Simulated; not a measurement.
# Li4Pb2Pd4MnI2, r2SCAN +U: a self-consistent calculation at fixed positions

Program: an electronic-structure code (development build), plane waves with its own PAW datasets. The cell is a stack of two films. It was generated, and needn't be a real material.

## Input

Lengths are in Å, energies in eV and positions fractional. Keys for the starting density, mixing and convergence are left out.

```yaml
crystal:
  lattice:
    - [3.861298, 0.043615, 0.052461]
    - [0.081233, 6.740782, 0.131635]
    - [0.155513, 0.209509, 10.834519]
  atoms:
    - { symbol: Li, position: [0.728089, 0.361621, 0.414562] }
    - { symbol: Li, position: [0.734783, 0.536287, 0.138154] }
    - { symbol: Li, position: [0.781865, 0.048402, 0.230654] }
    - { symbol: Li, position: [0.679398, 0.89645, 0.535375] }
    - { symbol: Pb, position: [0.160887, 0.21594, 0.026645] }
    - { symbol: Pb, position: [0.170975, 0.70274, 0.339817] }
    - { symbol: Pd, position: [0.215942, 0.589156, 0.556506] }
    - { symbol: Pd, position: [0.243856, 0.32677, 0.229439] }
    - { symbol: Pd, position: [0.171036, 0.787363, 0.116917] }
    - { symbol: Pd, position: [0.160949, 0.083557, 0.39425] }
    - { symbol: Mn, position: [0.261375, 0.358212, 0.774265] }
    - { symbol: I, position: [0.734988, 0.616277, 0.913548] }
    - { symbol: I, position: [0.827205, 0.100982, 0.663348] }
kpoints:
  mp_grid: { grid: [5, 3, 2], shift: [0.5, 0.5, 0.0] }
magnetization:
  spin_polarized: false
scf:
  occupations: { method: gaussian, width: 0.0135 }
  lower_state_search: "off"
hamiltonian:
  pseudopotentials: { kind: paw }
  xc: r2scan
  hubbard: { projectors: atomic, sites: [{ species: Mn, l: d, u_eff: 1.62 }] }
basis:
  ecutwfc: 500
```

## Result

- Free energy: -71561.2367 eV per cell, -5504.7105 eV per atom (its zero depends on the PAW datasets)
- Energy extrapolated to zero smearing: -71561.2362 eV per cell
- Valence electrons: 161
- k-points at the start of the run: 16
- Spin: not polarised

Electrons near each atom are the smooth valence density's integral over a sphere (radii in Å: Li 1.40, Pb 1.40, Pd 1.40, Mn 1.40, I 1.40). The spheres may overlap, only waves up to 11 Å⁻¹ are summed, and the values aren't ionic charges.

| Atom | Electrons |
|---|---|
| Li 1 | 2.71 |
| Li 2 | 3.14 |
| Li 3 | 2.96 |
| Li 4 | 3.27 |
| Pb 5 | 12.15 |
| Pb 6 | 12.32 |
| Pd 7 | 17.26 |
| Pd 8 | 17.60 |
| Pd 9 | 17.32 |
| Pd 10 | 17.43 |
| Mn 11 | 13.99 |
| I 12 | 15.10 |
| I 13 | 15.20 |

Eigenvalues of the Hubbard occupation matrices (for one spin):

- Mn 11 3d: 0.12 0.17 0.88 0.94 0.98

Long-wave Fourier components of the smooth valence density, as its integral over the cell times exp(-iG·r), in electrons:

| h k l | d, Å | Re | Im |
|---|---|---|---|
| 0 0 1 | 10.825 | -4.22 | -16.1 |
| 0 1 0 | 6.736 | -11.8 | -8.48 |
| 0 1 1 | 5.820 | -3.67 | -6.44 |
| 0 1 -1 | 5.623 | -17.4 | 11.6 |
| 0 0 2 | 5.413 | -4.16 | -6.04 |
| 0 1 2 | 4.301 | 2.78 | 17.1 |
| 0 1 -2 | 4.142 | -0.98 | 27.0 |
| 1 0 0 | 3.859 | 29.5 | -47.8 |
| 1 0 1 | 3.667 | -34.9 | -1.26 |
| 0 0 3 | 3.608 | 4.17 | -1.99 |
| 1 0 -1 | 3.604 | 26.6 | 17.8 |
| 1 1 0 | 3.382 | 1.38 | 11.3 |
| 0 2 0 | 3.368 | -15.4 | -23.4 |
| 1 -1 0 | 3.317 | 18.5 | 12.4 |

A later search on this cell and these settings reached a state 2.0 meV per atom lower, so the state above isn't the ground state.
